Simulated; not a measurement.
# Na6P2S8, PBEsol: a self-consistent calculation at fixed positions

Program: an electronic-structure code (development build), plane waves with its own PAW datasets. The cell matches entry 7229732 of the Crystallography Open Database, at 1.035 times its volume per atom.

## Input

Lengths are in Å, energies in eV and positions fractional. Keys for the starting density, mixing and convergence are left out.

```yaml
crystal:
  lattice:
    - [7.039044, 0.0, 0.0]
    - [0.0, 7.039044, 0.0]
    - [0.0, 0.0, 7.164982]
  atoms:
    - { symbol: Na, position: [0.0, 0.5, 0.4281] }
    - { symbol: Na, position: [0.5, 0.0, 0.5719] }
    - { symbol: Na, position: [0.5, 0.0, 0.0719] }
    - { symbol: Na, position: [0.0, 0.5, 0.9281] }
    - { symbol: Na, position: [0.0, 0.0, 0.0] }
    - { symbol: Na, position: [0.5, 0.5, 0.5] }
    - { symbol: P, position: [0.0, 0.0, 0.5] }
    - { symbol: P, position: [0.5, 0.5, 0.0] }
    - { symbol: S, position: [0.31409, 0.34547, 0.16605] }
    - { symbol: S, position: [0.34547, 0.68591, 0.83395] }
    - { symbol: S, position: [0.68591, 0.65453, 0.16605] }
    - { symbol: S, position: [0.65453, 0.31409, 0.83395] }
    - { symbol: S, position: [0.81409, 0.15453, 0.33395] }
    - { symbol: S, position: [0.84547, 0.81409, 0.66605] }
    - { symbol: S, position: [0.18591, 0.84547, 0.33395] }
    - { symbol: S, position: [0.15453, 0.18591, 0.66605] }
kpoints:
  mp_grid: { grid: [3, 3, 3], shift: [0.5, 0.5, 0.5] }
magnetization:
  spin_polarized: false
scf:
  occupations: { method: fermi_dirac }
  lower_state_search: "off"
hamiltonian:
  pseudopotentials: { kind: paw }
  xc: pbesol
basis:
  ecutwfc: 420
```

## Result

- Free energy: -17428.7894 eV per cell, -1089.2993 eV per atom (its zero depends on the PAW datasets)
- Energy extrapolated to zero smearing: -17428.7894 eV per cell
- Valence electrons: 112
- k-points at the start of the run: 6
- Spin: not polarised

Electrons near each atom are the smooth valence density's integral over a sphere (radii in Å: Na 1.40, P 1.39, S 1.32). The spheres may overlap, only waves up to 11 Å⁻¹ are summed, and the values aren't ionic charges.

| Atom | Electrons |
|---|---|
| Na 1 | 8.24 |
| Na 2 | 8.24 |
| Na 3 | 8.24 |
| Na 4 | 8.24 |
| Na 5 | 8.20 |
| Na 6 | 8.20 |
| P 7 | 5.42 |
| P 8 | 5.42 |
| S 9 | 5.40 |
| S 10 | 5.40 |
| S 11 | 5.40 |
| S 12 | 5.40 |
| S 13 | 5.40 |
| S 14 | 5.40 |
| S 15 | 5.40 |
| S 16 | 5.40 |

Long-wave Fourier components of the smooth valence density, as its integral over the cell times exp(-iG·r), in electrons:

| h k l | d, Å | Re | Im |
|---|---|---|---|
| 0 1 1 | 5.021 | 0.19 | 0.00 |
| 0 1 -1 | 5.021 | 0.19 | 0.00 |
| 1 0 1 | 5.021 | 0.19 | 0.00 |
| 1 0 -1 | 5.021 | 0.19 | 0.00 |
| 1 1 0 | 4.977 | -1.00 | 0.00 |
| 1 -1 0 | 4.977 | -1.00 | 0.00 |
| 0 0 2 | 3.583 | 22.7 | 0.00 |
| 0 2 0 | 3.519 | 32.6 | 0.00 |
| 2 0 0 | 3.519 | 32.6 | 0.00 |
| 0 1 2 | 3.193 | 0.00 | -19.7 |
| 0 1 -2 | 3.193 | 0.00 | 19.7 |
| 1 0 2 | 3.193 | 0.00 | 19.7 |
| 1 0 -2 | 3.193 | 0.00 | -19.7 |
| 0 2 1 | 3.159 | 0.00 | -3.33 |

This state isn't known to be the ground state.
